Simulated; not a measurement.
# Pt4Zr4Ge4, PBE with spin-orbit coupling: a self-consistent calculation at fixed positions

Program: an electronic-structure code (development build), plane waves with its own PAW datasets. The cell is strained, with displaced atoms. It was generated, and needn't be a real material.

## Input

Lengths are in Å, energies in eV and positions fractional. Keys for the starting density, mixing and convergence are left out.

```yaml
crystal:
  lattice:
    - [6.787579, -0.015324, -0.084778]
    - [-0.009149, 3.905628, 0.012682]
    - [-0.097596, 0.024452, 7.65659]
  atoms:
    - { symbol: Pt, position: [0.153256, 0.277051, 0.059667] }
    - { symbol: Pt, position: [0.336683, 0.737727, 0.573352] }
    - { symbol: Pt, position: [0.6554, 0.267062, 0.446938] }
    - { symbol: Pt, position: [0.826098, 0.735372, 0.940734] }
    - { symbol: Zr, position: [0.019038, 0.206508, 0.699369] }
    - { symbol: Zr, position: [0.476245, 0.747062, 0.148682] }
    - { symbol: Zr, position: [0.547417, 0.231958, 0.821854] }
    - { symbol: Zr, position: [0.985165, 0.734218, 0.319122] }
    - { symbol: Ge, position: [0.257932, 0.243981, 0.349618] }
    - { symbol: Ge, position: [0.24762, 0.717572, 0.877129] }
    - { symbol: Ge, position: [0.751814, 0.255817, 0.129313] }
    - { symbol: Ge, position: [0.757709, 0.733199, 0.598541] }
kpoints:
  mp_grid: { grid: [3, 5, 3], shift: [0.0, 0.0, 0.0] }
magnetization:
  noncollinear: true
  spin_orbit: true
scf:
  occupations: { method: fermi_dirac, width: 0.071 }
hamiltonian:
  pseudopotentials: { kind: paw_fr }
  xc: pbe
basis:
  ecutwfc: 420
```

## Result

- Free energy: -84159.1880 eV per cell, -7013.2657 eV per atom (its zero depends on the PAW datasets)
- Energy extrapolated to zero smearing: -84159.1589 eV per cell
- Valence electrons: 176
- k-points at the start of the run: 23
- Spin: spinor wavefunctions, with every site's spin moment under 0.01 μB

Electrons near each atom are the smooth valence density's integral over a sphere (radii in Å: Pt 1.40, Zr 1.40, Ge 1.40). The spheres may overlap, only waves up to 11 Å⁻¹ are summed, and the values aren't ionic charges.

| Atom | Electrons |
|---|---|
| Pt 1 | 17.30 |
| Pt 2 | 17.09 |
| Pt 3 | 17.24 |
| Pt 4 | 17.23 |
| Zr 5 | 10.06 |
| Zr 6 | 10.17 |
| Zr 7 | 10.08 |
| Zr 8 | 10.11 |
| Ge 9 | 13.47 |
| Ge 10 | 13.66 |
| Ge 11 | 13.55 |
| Ge 12 | 13.64 |

Long-wave Fourier components of the smooth valence density, as the integral over the cell of the density times exp(-iG·r), in electrons:

| h k l | d, Å | Re | Im |
|---|---|---|---|
| 0 0 1 | 7.655 | 3.54 | 0.00 |
| 1 0 0 | 6.786 | -0.02 | 1.84 |
| 1 0 -1 | 5.143 | 14.3 | -1.32 |
| 1 0 1 | 5.016 | 12.5 | -2.74 |
| 0 1 0 | 3.905 | -7.24 | 0.25 |
| 0 0 2 | 3.827 | 19.5 | -2.37 |
| 0 1 1 | 3.488 | -25.4 | 0.28 |
| 0 1 -1 | 3.470 | 21.3 | -2.63 |
| 2 0 0 | 3.393 | -37.3 | -2.17 |
| 1 -1 0 | 3.392 | -1.33 | 0.38 |
| 1 1 0 | 3.378 | 1.26 | 0.87 |
| 1 0 -2 | 3.370 | -11.9 | 5.86 |
| 1 0 2 | 3.298 | 5.17 | 8.63 |
| 2 0 -1 | 3.131 | 7.67 | -2.93 |

This state isn't known to be the ground state.
